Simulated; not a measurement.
# Pr2Se2, PBE: a self-consistent calculation at fixed positions

Program: an electronic-structure code (development build), plane waves with its own PAW datasets. The cell is strained, with displaced atoms. It was generated, and needn't be a real material.

## Input

Lengths are in Å, energies in eV and positions fractional. Keys for the starting density, mixing and convergence are left out.

```yaml
crystal:
  lattice:
    - [-2.977887, 6.009053, 3.020514]
    - [2.973553, 0.027425, 2.96133]
    - [2.963852, 2.978946, 0.037125]
  atoms:
    - { symbol: Pr, position: [0.992938, 0.013154, 0.979385] }
    - { symbol: Pr, position: [0.506831, 0.534789, 0.994617] }
    - { symbol: Se, position: [0.294357, 0.79143, 0.406852] }
    - { symbol: Se, position: [0.716165, 0.238568, 0.549518] }
kpoints:
  mp_grid: { grid: [3, 5, 5], shift: [0.0, 0.0, 0.5] }
magnetization:
  spin_polarized: false
scf:
  occupations: { method: fermi_dirac }
  lower_state_search: "off"
hamiltonian:
  pseudopotentials: { kind: paw }
  xc: pbe
basis:
  ecutwfc: 420
```

## Result

- Free energy: -24813.0617 eV per cell, -6203.2654 eV per atom (its zero depends on the PAW datasets)
- Energy extrapolated to zero smearing: -24812.6242 eV per cell
- Valence electrons: 58
- k-points at the start of the run: 38
- Spin: not polarised

Electrons near each atom are the smooth valence density's integral over a sphere (radii in Å: Pr 1.40, Se 1.40). The spheres may overlap, only waves up to 11 Å⁻¹ are summed, and the values aren't ionic charges.

| Atom | Electrons |
|---|---|
| Pr 1 | 10.40 |
| Pr 2 | 10.61 |
| Se 3 | 15.23 |
| Se 4 | 15.25 |

Long-wave Fourier components of the smooth valence density, as the integral over the cell of the density times exp(-iG·r), in electrons:

| h k l | d, Å | Re | Im |
|---|---|---|---|
| 1 0 0 | 6.915 | -7.21 | 1.19 |
| 0 1 1 | 3.588 | 6.82 | 1.92 |
| 1 0 1 | 3.568 | -5.02 | 0.78 |
| 0 1 0 | 3.553 | 4.06 | 0.59 |
| 2 0 0 | 3.457 | -7.50 | 1.42 |
| 1 1 1 | 3.454 | -10.5 | -1.16 |
| 1 -1 0 | 3.412 | -10.4 | 0.57 |
| 0 0 1 | 3.397 | -7.88 | -1.83 |
| 2 0 1 | 2.984 | 32.7 | 2.45 |
| 1 -1 -1 | 2.970 | 29.6 | -0.64 |
| 1 1 0 | 2.957 | 30.4 | -4.15 |
| 2 1 1 | 2.755 | 4.42 | 1.92 |
| 2 -1 0 | 2.728 | 6.52 | 0.36 |
| 1 0 -1 | 2.706 | 12.9 | -2.25 |

This state isn't known to be the ground state. Spin polarisation was switched off, and a magnetic state may lie much lower.
